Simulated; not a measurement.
# TeCu2Na2O5, r2SCAN: a self-consistent calculation at fixed positions

Program: an electronic-structure code (development build), plane waves with its own PAW datasets. The cell is a crystal's, with a point defect. It was generated, and needn't be a real material.

## Input

Lengths are in Å, energies in eV and positions fractional. Keys for the starting density, mixing and convergence are left out.

```yaml
crystal:
  lattice:
    - [2.831506, 4.198435, -0.092213]
    - [3.009186, -4.315301, 0.082186]
    - [2.456585, 0.06031, -5.360682]
  atoms:
    - { symbol: Te, position: [0.984798, 0.002178, 0.000545] }
    - { symbol: Cu, position: [0.658679, 0.337867, 0.0098] }
    - { symbol: Cu, position: [0.331814, 0.652888, 0.009912] }
    - { symbol: Na, position: [0.16154, 0.796276, 0.503297] }
    - { symbol: Na, position: [0.796348, 0.162822, 0.503797] }
    - { symbol: O, position: [0.353514, 0.025108, 0.790537] }
    - { symbol: O, position: [0.979394, 0.660504, 0.203178] }
    - { symbol: O, position: [0.644656, 0.969673, 0.205187] }
    - { symbol: O, position: [0.035756, 0.357932, 0.791666] }
    - { symbol: O, position: [0.231171, 0.233733, 0.164818] }
kpoints:
  mp_grid: { grid: [4, 4, 4], shift: [0.5, 0.0, 0.5] }
magnetization:
  spin_polarized: false
scf:
  occupations: { method: fermi_dirac }
  lower_state_search: "off"
hamiltonian:
  pseudopotentials: { kind: paw }
  xc: r2scan
basis:
  ecutwfc: 500
```

## Result

- Free energy: -26073.8254 eV per cell, -2607.3825 eV per atom (its zero depends on the PAW datasets)
- Energy extrapolated to zero smearing: -26073.7596 eV per cell
- Valence electrons: 102
- k-points at the start of the run: 32
- Spin: not polarised

Electrons near each atom are the smooth valence density's integral over a sphere (radii in Å: Te 1.40, Cu 1.40, Na 1.40, O 0.95). The spheres may overlap, only waves up to 11 Å⁻¹ are summed, and the values aren't ionic charges.

| Atom | Electrons |
|---|---|
| Te 1 | 15.49 |
| Cu 2 | 18.84 |
| Cu 3 | 18.80 |
| Na 4 | 8.40 |
| Na 5 | 8.42 |
| O 6 | 5.75 |
| O 7 | 5.79 |
| O 8 | 5.90 |
| O 9 | 5.77 |
| O 10 | 5.76 |

Long-wave Fourier components of the smooth valence density, as its integral over the cell times exp(-iG·r), in electrons:

| h k l | d, Å | Re | Im |
|---|---|---|---|
| 0 0 1 | 5.353 | 40.2 | -6.50 |
| 0 1 0 | 4.611 | 4.72 | -4.70 |
| 1 0 0 | 4.392 | 5.30 | -4.36 |
| 0 1 1 | 4.296 | -5.50 | -3.46 |
| 1 -1 0 | 4.252 | -16.7 | 1.25 |
| 1 0 1 | 4.249 | -4.71 | -2.25 |
| 1 -1 1 | 3.398 | 6.27 | -2.64 |
| 1 -1 -1 | 3.265 | 6.19 | 4.78 |
| 0 1 -1 | 3.020 | -15.7 | -3.47 |
| 1 0 -1 | 2.910 | -14.5 | -2.88 |
| 1 1 1 | 2.908 | 29.8 | 0.56 |
| 1 0 2 | 2.787 | -3.13 | 4.61 |
| 0 1 2 | 2.761 | -4.23 | 2.90 |
| 0 0 2 | 2.676 | 32.0 | -7.92 |

This state isn't known to be the ground state.
